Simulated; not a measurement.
# B4Pr2, r2SCAN: a self-consistent calculation at fixed positions

Program: an electronic-structure code (development build), plane waves with its own PAW datasets. The cell is a known structure type with other elements put in, at an estimated volume. It was generated, and needn't be a real material.

## Input

Lengths are in Å, energies in eV and positions fractional. Keys for the starting density, mixing and convergence are left out.

```yaml
crystal:
  lattice:
    - [0.0, 3.687358, 0.0]
    - [3.687358, 0.0, 0.0]
    - [1.843679, 1.843679, -6.075963]
  atoms:
    - { symbol: B, position: [0.4167, 0.4167, 0.1666] }
    - { symbol: B, position: [0.1667, 0.6667, 0.6666] }
    - { symbol: B, position: [0.3333, 0.8333, 0.3334] }
    - { symbol: B, position: [0.5833, 0.5833, 0.8334] }
    - { symbol: Pr, position: [0.0, 0.0, 0.0] }
    - { symbol: Pr, position: [0.75, 0.25, 0.5] }
kpoints:
  mp_grid: { grid: [5, 5, 3], shift: [0.5, 0.5, 0.0] }
magnetization:
  spin_polarized: false
scf:
  occupations: { method: fermi_dirac }
  lower_state_search: standard
hamiltonian:
  pseudopotentials: { kind: paw }
  xc: r2scan
basis:
  ecutwfc: 500
```

## Result

- Free energy: -14522.7767 eV per cell, -2420.4628 eV per atom (its zero depends on the PAW datasets)
- Energy extrapolated to zero smearing: -14522.5256 eV per cell
- Valence electrons: 38
- k-points at the start of the run: 24
- Spin: not polarised

Electrons near each atom are the smooth valence density's integral over a sphere (radii in Å: B 1.15, Pr 1.40). The spheres may overlap, only waves up to 11 Å⁻¹ are summed, and the values aren't ionic charges.

| Atom | Electrons |
|---|---|
| B 1 | 2.70 |
| B 2 | 2.70 |
| B 3 | 2.70 |
| B 4 | 2.70 |
| Pr 5 | 10.52 |
| Pr 6 | 10.52 |

Long-wave Fourier components of the smooth valence density, as its integral over the cell times exp(-iG·r), in electrons:

| h k l | d, Å | Re | Im |
|---|---|---|---|
| 0 1 0 | 3.529 | 3.89 | -3.89 |
| 0 1 1 | 3.529 | 3.89 | 3.89 |
| 1 0 0 | 3.529 | 3.89 | 3.89 |
| 1 0 1 | 3.529 | 3.89 | -3.89 |
| 0 0 2 | 3.038 | 8.34 | 0.00 |
| 0 1 2 | 2.727 | 4.66 | -4.66 |
| 0 1 -1 | 2.727 | 4.66 | 4.66 |
| 1 0 2 | 2.727 | 4.66 | 4.66 |
| 1 0 -1 | 2.727 | 4.66 | -4.66 |
| 1 1 0 | 2.396 | 9.09 | 0.00 |
| 1 1 2 | 2.396 | 9.09 | 0.00 |
| 1 -1 1 | 2.396 | 9.09 | 0.00 |
| 1 -1 -1 | 2.396 | 9.09 | 0.00 |
| 0 1 3 | 2.029 | 3.27 | 3.27 |

This state isn't known to be the ground state.
